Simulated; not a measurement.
# NH, r2SCAN: a self-consistent calculation at fixed positions

Program: an electronic-structure code (development build), plane waves with its own PAW datasets. The system is an isolated atom, molecule or cluster in a periodic box.

## Input

Lengths are in Å, energies in eV and positions fractional. Keys for the starting density, mixing and convergence are left out.

```yaml
crystal:
  lattice:
    - [11.131557, 0.0, 0.0]
    - [0.0, 10.728804, 0.0]
    - [0.0, 0.0, 11.034955]
  atoms:
    - { symbol: "N", position: [0.530388978, 0.483455526, 0.535324449], spin: 2.0 }
    - { symbol: H, position: [0.469611022, 0.516544474, 0.464675551] }
kpoints:
  mp_grid: { grid: [1, 1, 1], shift: [0.0, 0.0, 0.0] }
magnetization:
  spin_polarized: true
scf:
  occupations: { method: gaussian, width: 0.0347 }
hamiltonian:
  pseudopotentials: { kind: paw }
  xc: r2scan
basis:
  ecutwfc: 500
```

## Result

- Free energy: -397.2604 eV per cell, -198.6302 eV per atom (its zero depends on the PAW datasets)
- Energy extrapolated to zero smearing: -397.2604 eV per cell
- Valence electrons: 6
- k-points at the start of the run: 1
- Spin: collinear
- Total spin moment of the cell: about 2.0 μB

Electrons near each atom are the smooth valence density's integral over a sphere (radii in Å: N 1.02, H 0.66). The spheres may overlap, only waves up to 11 Å⁻¹ are summed, and the values aren't ionic charges. The spin moments are the program's own, from other spheres that don't overlap.

| Atom | Electrons | Spin moment, μB |
|---|---|---|
| N 1 | 4.44 | 0.59 |
| H 2 | 0.86 | -0.02 |

Long-wave Fourier components of the smooth valence density, as its integral over the cell times exp(-iG·r), in electrons:

| h k l | d, Å | Re | Im |
|---|---|---|---|
| 1 0 0 | 11.132 | -5.68 | 0.83 |
| 0 0 1 | 11.035 | -5.64 | 0.96 |
| 0 1 0 | 10.729 | -5.75 | -0.46 |
| 1 0 1 | 7.837 | 5.09 | -1.69 |
| 1 0 -1 | 7.837 | 5.59 | 0.13 |
| 1 1 0 | 7.725 | 5.56 | -0.37 |
| 1 -1 0 | 7.725 | 5.33 | -1.22 |
| 0 1 1 | 7.692 | 5.54 | -0.50 |
| 0 1 -1 | 7.692 | 5.26 | 1.35 |
| 1 1 1 | 6.328 | -5.12 | 1.23 |
| 1 1 -1 | 6.328 | -5.34 | -0.55 |
| 1 -1 1 | 6.328 | -4.64 | 1.99 |
| 1 -1 -1 | 6.328 | -5.38 | 0.30 |
| 2 0 0 | 5.566 | 4.83 | -1.46 |

This state isn't known to be the ground state.
